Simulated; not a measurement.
# As4H12, PBE: a self-consistent calculation at fixed positions

Program: an electronic-structure code (development build), plane waves with its own PAW datasets. The cell is a known structure type with other elements put in, then strained and with its atoms displaced. It was generated, and needn't be a real material.

## Input

Lengths are in Å, energies in eV and positions fractional. Keys for the starting density, mixing and convergence are left out.

```yaml
crystal:
  lattice:
    - [6.142017, 0.181196, 0.008348]
    - [0.181196, 6.648879, 0.005956]
    - [0.008348, 0.005956, 6.213332]
  atoms:
    - { symbol: As, position: [0.247575, 0.216397, 0.246942] }
    - { symbol: As, position: [0.251818, 0.736206, 0.749352] }
    - { symbol: As, position: [0.741207, 0.740821, 0.261854] }
    - { symbol: As, position: [0.748441, 0.266847, 0.758383] }
    - { symbol: H, position: [0.173379, 0.490572, 0.008647] }
    - { symbol: H, position: [0.994323, 0.690475, 0.494233] }
    - { symbol: H, position: [0.827626, 0.502944, 0.987435] }
    - { symbol: H, position: [0.991988, 0.303669, 0.506716] }
    - { symbol: H, position: [0.994242, 0.174471, 0.478161] }
    - { symbol: H, position: [0.49777, 0.995683, 0.670897] }
    - { symbol: H, position: [0.999832, 0.801698, 0.484093] }
    - { symbol: H, position: [0.50394, 0.997268, 0.30588] }
    - { symbol: H, position: [0.303653, 0.498624, 0.00429] }
    - { symbol: H, position: [0.487985, 0.972316, 0.189641] }
    - { symbol: H, position: [0.681689, 0.50528, 9.1e-05] }
    - { symbol: H, position: [0.499859, 0.999798, 0.82669] }
kpoints:
  mp_grid: { grid: [3, 3, 3], shift: [0.5, 0.5, 0.0] }
magnetization:
  spin_polarized: false
scf:
  occupations: { method: fermi_dirac }
  lower_state_search: "off"
hamiltonian:
  pseudopotentials: { kind: paw }
  xc: pbe
basis:
  ecutwfc: 420
```

## Result

- Free energy: -19600.8572 eV per cell, -1225.0536 eV per atom (its zero depends on the PAW datasets)
- Energy extrapolated to zero smearing: -19600.7000 eV per cell
- Valence electrons: 72
- k-points at the start of the run: 14
- Spin: not polarised

Electrons near each atom are the smooth valence density's integral over a sphere (radii in Å: As 1.40, H 0.66). The spheres may overlap, only waves up to 11 Å⁻¹ are summed, and the values aren't ionic charges.

| Atom | Electrons |
|---|---|
| As 1 | 13.59 |
| As 2 | 13.52 |
| As 3 | 13.61 |
| As 4 | 13.55 |
| H 5 | 0.72 |
| H 6 | 0.78 |
| H 7 | 0.65 |
| H 8 | 0.66 |
| H 9 | 0.66 |
| H 10 | 0.61 |
| H 11 | 0.77 |
| H 12 | 0.77 |
| H 13 | 0.72 |
| H 14 | 0.77 |
| H 15 | 0.65 |
| H 16 | 0.60 |

Long-wave Fourier components of the smooth valence density, as its integral over the cell times exp(-iG·r), in electrons:

| h k l | d, Å | Re | Im |
|---|---|---|---|
| 0 1 0 | 6.641 | -0.49 | 0.52 |
| 0 0 1 | 6.213 | -0.05 | -0.27 |
| 1 0 0 | 6.135 | -0.68 | -0.01 |
| 1 1 0 | 4.639 | -2.84 | -4.61 |
| 0 1 1 | 4.541 | -2.58 | -6.22 |
| 0 1 -1 | 4.533 | -3.31 | 2.52 |
| 1 -1 0 | 4.384 | -2.93 | -2.49 |
| 1 0 1 | 4.371 | -2.83 | -0.49 |
| 1 0 -1 | 4.360 | -2.49 | -0.72 |
| 1 1 1 | 3.723 | -2.63 | 44.4 |
| 1 1 -1 | 3.712 | 4.41 | -44.5 |
| 1 -1 1 | 3.583 | -3.09 | -43.7 |
| 1 -1 -1 | 3.581 | 0.59 | 43.9 |
| 0 2 0 | 3.320 | -37.8 | -5.03 |

This state isn't known to be the ground state.
